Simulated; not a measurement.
# Be2O6B2, PBE: a self-consistent calculation at fixed positions

Program: an electronic-structure code (development build), plane waves with its own PAW datasets. The cell is a known structure type with other elements put in, then strained and with its atoms displaced. It was generated, and needn't be a real material.

## Input

Lengths are in Å, energies in eV and positions fractional. Keys for the starting density, mixing and convergence are left out.

```yaml
crystal:
  lattice:
    - [2.180758, 3.880685, 0.1063]
    - [-2.290935, 3.944296, 0.03361]
    - [0.112123, -2.524541, 4.555373]
  atoms:
    - { symbol: Be, position: [0.00893, 0.00507, 0.999777] }
    - { symbol: Be, position: [0.520337, 0.472593, 0.510183] }
    - { symbol: O, position: [0.954007, 0.237342, 0.749758] }
    - { symbol: O, position: [0.567318, 0.937256, 0.766998] }
    - { symbol: O, position: [0.280918, 0.504854, 0.747413] }
    - { symbol: O, position: [0.0365, 0.802657, 0.251089] }
    - { symbol: O, position: [0.449141, 0.042835, 0.254344] }
    - { symbol: O, position: [0.748422, 0.424105, 0.235185] }
    - { symbol: B, position: [0.282193, 0.235606, 0.73171] }
    - { symbol: B, position: [0.745486, 0.779572, 0.256732] }
kpoints:
  mp_grid: { grid: [5, 5, 4], shift: [0.5, 0.0, 0.0] }
magnetization:
  spin_polarized: false
scf:
  occupations: { method: fermi_dirac, width: 0.0915 }
  lower_state_search: "off"
hamiltonian:
  pseudopotentials: { kind: paw }
  xc: pbe
basis:
  ecutwfc: 420
```

## Result

- Free energy: -3902.8984 eV per cell, -390.2898 eV per atom (its zero depends on the PAW datasets)
- Energy extrapolated to zero smearing: -3902.7982 eV per cell
- Valence electrons: 46
- k-points at the start of the run: 51
- Spin: not polarised

Electrons near each atom are the smooth valence density's integral over a sphere (radii in Å: Be 1.31, O 0.95, B 1.15). The spheres may overlap, only waves up to 11 Å⁻¹ are summed, and the values aren't ionic charges.

| Atom | Electrons |
|---|---|
| Be 1 | 2.45 |
| Be 2 | 2.16 |
| O 3 | 5.70 |
| O 4 | 5.83 |
| O 5 | 6.02 |
| O 6 | 5.79 |
| O 7 | 5.94 |
| O 8 | 5.65 |
| B 9 | 6.04 |
| B 10 | 5.33 |

Long-wave Fourier components of the smooth valence density, as its integral over the cell times exp(-iG·r), in electrons:

| h k l | d, Å | Re | Im |
|---|---|---|---|
| 0 0 1 | 4.598 | 0.52 | 0.09 |
| 0 1 0 | 3.768 | 2.48 | -2.02 |
| 1 0 0 | 3.737 | -1.07 | 0.93 |
| 1 1 -1 | 3.725 | 0.77 | 1.41 |
| 1 1 0 | 3.456 | -3.67 | 0.35 |
| 0 1 -1 | 3.430 | -5.48 | 2.39 |
| 1 0 -1 | 3.285 | -5.38 | 1.77 |
| 1 0 1 | 2.625 | 5.16 | -0.16 |
| 0 1 1 | 2.578 | 5.57 | -1.79 |
| 1 1 -2 | 2.540 | 4.40 | 0.96 |
| 0 0 2 | 2.299 | -22.6 | 0.04 |
| 1 1 1 | 2.294 | -0.63 | -1.80 |
| 1 2 -1 | 2.280 | -10.8 | -1.52 |
| 0 1 -2 | 2.269 | -0.81 | -0.40 |

This state isn't known to be the ground state.
